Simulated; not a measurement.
# As4KClO6, RPBE: a self-consistent calculation at fixed positions

Program: an electronic-structure code (development build), plane waves with its own PAW datasets. The cell matches entry 4518918 of the Crystallography Open Database, at 1.042 times its volume per atom.

## Input

Lengths are in Å, energies in eV and positions fractional. Keys for the starting density, mixing and convergence are left out.

```yaml
crystal:
  lattice:
    - [5.29711529, 0.0, 0.0]
    - [-2.64855765, 4.58744072, 0.0]
    - [0.0, 0.0, 8.96916015]
  atoms:
    - { symbol: As, position: [0.33333, 0.66667, 0.29528] }
    - { symbol: As, position: [0.66667, 0.33333, 0.29528] }
    - { symbol: As, position: [0.33333, 0.66667, 0.70472] }
    - { symbol: As, position: [0.66667, 0.33333, 0.70472] }
    - { symbol: K, position: [0.0, 0.0, 0.0] }
    - { symbol: Cl, position: [0.0, 0.0, 0.5] }
    - { symbol: O, position: [0.5, 0.5, 0.1861] }
    - { symbol: O, position: [0.0, 0.5, 0.1861] }
    - { symbol: O, position: [0.5, 0.0, 0.1861] }
    - { symbol: O, position: [0.5, 0.5, 0.8139] }
    - { symbol: O, position: [0.5, 0.0, 0.8139] }
    - { symbol: O, position: [0.0, 0.5, 0.8139] }
kpoints:
  mp_grid: { grid: [4, 4, 2], shift: [0.0, 0.0, 0.5] }
magnetization:
  spin_polarized: false
scf:
  occupations: { method: cold, width: 0.1764 }
  lower_state_search: "off"
hamiltonian:
  pseudopotentials: { kind: paw }
  xc: rpbe
basis:
  ecutwfc: 420
```

## Result

- Free energy: -25489.7566 eV per cell, -2124.1464 eV per atom (its zero depends on the PAW datasets)
- Energy extrapolated to zero smearing: -25489.7566 eV per cell
- Valence electrons: 112
- k-points at the start of the run: 4
- Spin: not polarised

Electrons near each atom are the smooth valence density's integral over a sphere (radii in Å: As 1.40, K 1.40, Cl 1.28, O 0.95). The spheres may overlap, only waves up to 11 Å⁻¹ are summed, and the values aren't ionic charges.

| Atom | Electrons |
|---|---|
| As 1 | 14.97 |
| As 2 | 14.97 |
| As 3 | 14.97 |
| As 4 | 14.97 |
| K 5 | 7.77 |
| Cl 6 | 6.17 |
| O 7 | 5.78 |
| O 8 | 5.78 |
| O 9 | 5.78 |
| O 10 | 5.78 |
| O 11 | 5.78 |
| O 12 | 5.78 |

Long-wave Fourier components of the smooth valence density, as its integral over the cell times exp(-iG·r), in electrons:

| h k l | d, Å | Re | Im |
|---|---|---|---|
| 0 0 1 | 8.969 | -0.52 | 0.00 |
| 0 1 0 | 4.587 | -22.9 | 0.00 |
| 1 0 0 | 4.587 | -22.9 | 0.00 |
| 1 -1 0 | 4.587 | -22.9 | 0.00 |
| 0 0 2 | 4.485 | -50.2 | 0.00 |
| 0 1 1 | 4.084 | 3.95 | 0.00 |
| 0 1 -1 | 4.084 | 3.95 | 0.00 |
| 1 -1 1 | 4.084 | 3.95 | 0.00 |
| 1 -1 -1 | 4.084 | 3.95 | 0.00 |
| 1 0 1 | 4.084 | 3.95 | 0.00 |
| 1 0 -1 | 4.084 | 3.95 | 0.00 |
| 0 1 2 | 3.207 | 32.8 | 0.00 |
| 0 1 -2 | 3.207 | 32.8 | 0.00 |
| 1 0 2 | 3.207 | 32.8 | 0.00 |

This state isn't known to be the ground state.
